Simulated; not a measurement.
# TiVF6, r2SCAN: a self-consistent calculation at fixed positions

Program: an electronic-structure code (development build), plane waves with its own PAW datasets. The cell is a known structure type with other elements put in, at an estimated volume. It was generated, and needn't be a real material.

## Input

Lengths are in Å, energies in eV and positions fractional. Keys for the starting density, mixing and convergence are left out.

```yaml
crystal:
  lattice:
    - [0.0, 5.54459897, 0.0]
    - [5.54459897, 0.0, 0.0]
    - [2.77229899, 2.77229899, -4.22985535]
  atoms:
    - { symbol: Ti, position: [0.0, 0.0, 0.0] }
    - { symbol: V, position: [0.5, 0.5, 0.0] }
    - { symbol: F, position: [0.244, 0.244, 0.0] }
    - { symbol: F, position: [0.244, 0.756, 0.0] }
    - { symbol: F, position: [0.756, 0.756, 0.0] }
    - { symbol: F, position: [0.756, 0.244, 0.0] }
    - { symbol: F, position: [0.216, 0.216, 0.568] }
    - { symbol: F, position: [0.784, 0.784, 0.432] }
kpoints:
  mp_grid: { grid: [4, 4, 4], shift: [0.0, 0.0, 0.5] }
magnetization:
  spin_polarized: true
scf:
  occupations: { method: fermi_dirac }
hamiltonian:
  pseudopotentials: { kind: paw }
  xc: r2scan
basis:
  ecutwfc: 500
```

## Result

- Free energy: -10290.0027 eV per cell, -1286.2503 eV per atom (its zero depends on the PAW datasets)
- Energy extrapolated to zero smearing: -10289.9880 eV per cell
- Valence electrons: 67
- k-points at the start of the run: 32 (the crystal's symmetry wasn't imposed)
- Spin: collinear
- Total spin moment of the cell: about 3.0 μB

Electrons near each atom are the smooth valence density's integral over a sphere (radii in Å: Ti 1.40, V 1.40, F 0.96). The spheres may overlap, only waves up to 11 Å⁻¹ are summed, and the values aren't ionic charges. The spin moments are the program's own, from other spheres that don't overlap.

| Atom | Electrons | Spin moment, μB |
|---|---|---|
| Ti 1 | 12.22 | 0.18 |
| V 2 | 12.07 | 2.10 |
| F 3 | 6.78 | 0.01 |
| F 4 | 6.78 | 0.01 |
| F 5 | 6.78 | 0.01 |
| F 6 | 6.78 | 0.01 |
| F 7 | 6.75 | 0.00 |
| F 8 | 6.75 | 0.00 |

Long-wave Fourier components of the smooth valence density, as its integral over the cell times exp(-iG·r), in electrons:

| h k l | d, Å | Re | Im |
|---|---|---|---|
| 0 1 0 | 4.637 | 2.48 | 0.00 |
| 1 0 0 | 4.637 | 2.48 | 0.00 |
| 0 1 1 | 4.637 | 2.48 | 0.00 |
| 1 0 1 | 4.637 | 2.48 | 0.00 |
| 0 0 1 | 4.230 | 32.2 | 0.00 |
| 1 -1 0 | 3.921 | 30.1 | 0.00 |
| 1 1 1 | 3.921 | 30.1 | 0.00 |
| 1 1 0 | 2.875 | 5.14 | 0.00 |
| 1 -1 1 | 2.875 | 5.14 | 0.00 |
| 1 -1 -1 | 2.875 | 5.14 | 0.00 |
| 1 1 2 | 2.875 | 5.14 | 0.00 |
| 0 2 1 | 2.772 | 3.97 | 0.00 |
| 2 0 1 | 2.772 | 3.97 | 0.00 |
| 0 1 -1 | 2.514 | -6.45 | 0.00 |

This state isn't known to be the ground state.
